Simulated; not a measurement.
# CH4, PBE: a self-consistent calculation at fixed positions

Program: an electronic-structure code (development build), plane waves with its own PAW datasets. The system is an isolated atom, molecule or cluster in a periodic box.

## Input

Lengths are in Å, energies in eV and positions fractional. Keys for the starting density, mixing and convergence are left out.

```yaml
crystal:
  lattice:
    - [13.305368, 0.0, 0.0]
    - [0.0, 13.015655, 0.0]
    - [0.0, 0.0, 12.926623]
  atoms:
    - { symbol: C, position: [0.497433004, 0.519720071, 0.508220645] }
    - { symbol: H, position: [0.500644563, 0.557997847, 0.445046417] }
    - { symbol: H, position: [0.495087223, 0.442002153, 0.468338894] }
    - { symbol: H, position: [0.432377939, 0.535843932, 0.550973685] }
    - { symbol: H, position: [0.567622061, 0.531755559, 0.554953583] }
kpoints:
  mp_grid: { grid: [1, 1, 1], shift: [0.0, 0.0, 0.0] }
magnetization:
  spin_polarized: false
scf:
  occupations: { method: gaussian, width: 0.0411 }
  lower_state_search: "off"
hamiltonian:
  pseudopotentials: { kind: paw }
  xc: pbe
basis:
  ecutwfc: 420
```

## Result

- Free energy: -315.0759 eV per cell, -63.0152 eV per atom (its zero depends on the PAW datasets)
- Energy extrapolated to zero smearing: -315.0759 eV per cell
- Valence electrons: 8
- k-points at the start of the run: 1
- Spin: not polarised

Electrons near each atom are the smooth valence density's integral over a sphere (radii in Å: C 1.06, H 0.66). The spheres may overlap, only waves up to 11 Å⁻¹ are summed, and the values aren't ionic charges.

| Atom | Electrons |
|---|---|
| C 1 | 4.72 |
| H 2 | 1.06 |
| H 3 | 0.82 |
| H 4 | 0.92 |
| H 5 | 0.83 |

Long-wave Fourier components of the smooth valence density, as its integral over the cell times exp(-iG·r), in electrons:

| h k l | d, Å | Re | Im |
|---|---|---|---|
| 1 0 0 | 13.305 | -7.64 | -0.09 |
| 0 1 0 | 13.016 | -7.59 | 0.88 |
| 0 0 1 | 12.927 | -7.61 | 0.33 |
| 1 1 0 | 9.304 | 7.25 | -0.75 |
| 1 -1 0 | 9.304 | 7.24 | 0.91 |
| 1 0 1 | 9.271 | 7.26 | -0.18 |
| 1 0 -1 | 9.271 | 7.29 | 0.36 |
| 0 1 1 | 9.172 | 7.13 | -1.16 |
| 0 1 -1 | 9.172 | 7.32 | -0.50 |
| 1 1 1 | 7.551 | -6.82 | 0.98 |
| 1 1 -1 | 7.551 | -7.01 | 0.42 |
| 1 -1 1 | 7.551 | -6.97 | -0.59 |
| 1 -1 -1 | 7.551 | -6.83 | -1.14 |
| 2 0 0 | 6.653 | 6.66 | 0.16 |

This state isn't known to be the ground state.
